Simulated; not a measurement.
# Ca6Tl6F2, r2SCAN: a self-consistent calculation at fixed positions

Program: an electronic-structure code (development build), plane waves with its own PAW datasets. The cell is a known structure type with other elements put in, at an estimated volume. It was generated, and needn't be a real material.

## Input

Lengths are in Å, energies in eV and positions fractional. Keys for the starting density, mixing and convergence are left out.

```yaml
crystal:
  lattice:
    - [5.652187, 0.0, 0.0]
    - [0.0, 10.290506, 0.0]
    - [-0.922202, 0.0, 6.920765]
  atoms:
    - { symbol: Ca, position: [0.6911, 0.25, 0.4512] }
    - { symbol: Ca, position: [0.3089, 0.75, 0.5488] }
    - { symbol: Ca, position: [0.2496, 0.0821, 0.1689] }
    - { symbol: Ca, position: [0.7504, 0.5821, 0.8311] }
    - { symbol: Ca, position: [0.7504, 0.9179, 0.8311] }
    - { symbol: Ca, position: [0.2496, 0.4179, 0.1689] }
    - { symbol: Tl, position: [0.7322, 0.5582, 0.3327] }
    - { symbol: Tl, position: [0.2678, 0.0582, 0.6673] }
    - { symbol: Tl, position: [0.2678, 0.4418, 0.6673] }
    - { symbol: Tl, position: [0.7322, 0.9418, 0.3327] }
    - { symbol: Tl, position: [0.8088, 0.25, 0.981] }
    - { symbol: Tl, position: [0.1912, 0.75, 0.019] }
    - { symbol: F, position: [0.399, 0.25, 0.254] }
    - { symbol: F, position: [0.601, 0.75, 0.746] }
kpoints:
  mp_grid: { grid: [3, 2, 3], shift: [0.0, 0.5, 0.5] }
magnetization:
  spin_polarized: false
scf:
  occupations: { method: fermi_dirac }
  lower_state_search: "off"
hamiltonian:
  pseudopotentials: { kind: paw }
  xc: r2scan
basis:
  ecutwfc: 500
```

## Result

- Free energy: -81308.7550 eV per cell, -5807.7682 eV per atom (its zero depends on the PAW datasets)
- Energy extrapolated to zero smearing: -81308.6574 eV per cell
- Valence electrons: 152
- k-points at the start of the run: 5
- Spin: not polarised

Electrons near each atom are the smooth valence density's integral over a sphere (radii in Å: Ca 1.40, Tl 1.40, F 0.96). The spheres may overlap, only waves up to 11 Å⁻¹ are summed, and the values aren't ionic charges.

| Atom | Electrons |
|---|---|
| Ca 1 | 8.53 |
| Ca 2 | 8.53 |
| Ca 3 | 8.60 |
| Ca 4 | 8.60 |
| Ca 5 | 8.60 |
| Ca 6 | 8.60 |
| Tl 7 | 11.28 |
| Tl 8 | 11.28 |
| Tl 9 | 11.28 |
| Tl 10 | 11.28 |
| Tl 11 | 11.29 |
| Tl 12 | 11.29 |
| F 13 | 6.88 |
| F 14 | 6.88 |

Long-wave Fourier components of the smooth valence density, as its integral over the cell times exp(-iG·r), in electrons:

| h k l | d, Å | Re | Im |
|---|---|---|---|
| 0 0 1 | 6.921 | 0.06 | 0.00 |
| 0 1 1 | 5.743 | -15.9 | 0.00 |
| 0 1 -1 | 5.743 | 15.9 | 0.00 |
| 1 0 0 | 5.603 | -13.2 | 0.00 |
| 0 2 0 | 5.145 | -2.24 | 0.00 |
| 1 1 0 | 4.921 | -3.92 | 0.00 |
| 1 -1 0 | 4.921 | 3.92 | 0.00 |
| 1 0 -1 | 4.666 | 12.1 | 0.00 |
| 1 1 -1 | 4.250 | -6.19 | 0.00 |
| 1 -1 -1 | 4.250 | 6.19 | 0.00 |
| 0 2 1 | 4.129 | -11.2 | 0.00 |
| 0 2 -1 | 4.129 | -11.2 | 0.00 |
| 1 0 1 | 4.098 | 15.4 | 0.00 |
| 1 1 1 | 3.807 | 14.7 | 0.00 |

This state isn't known to be the ground state.
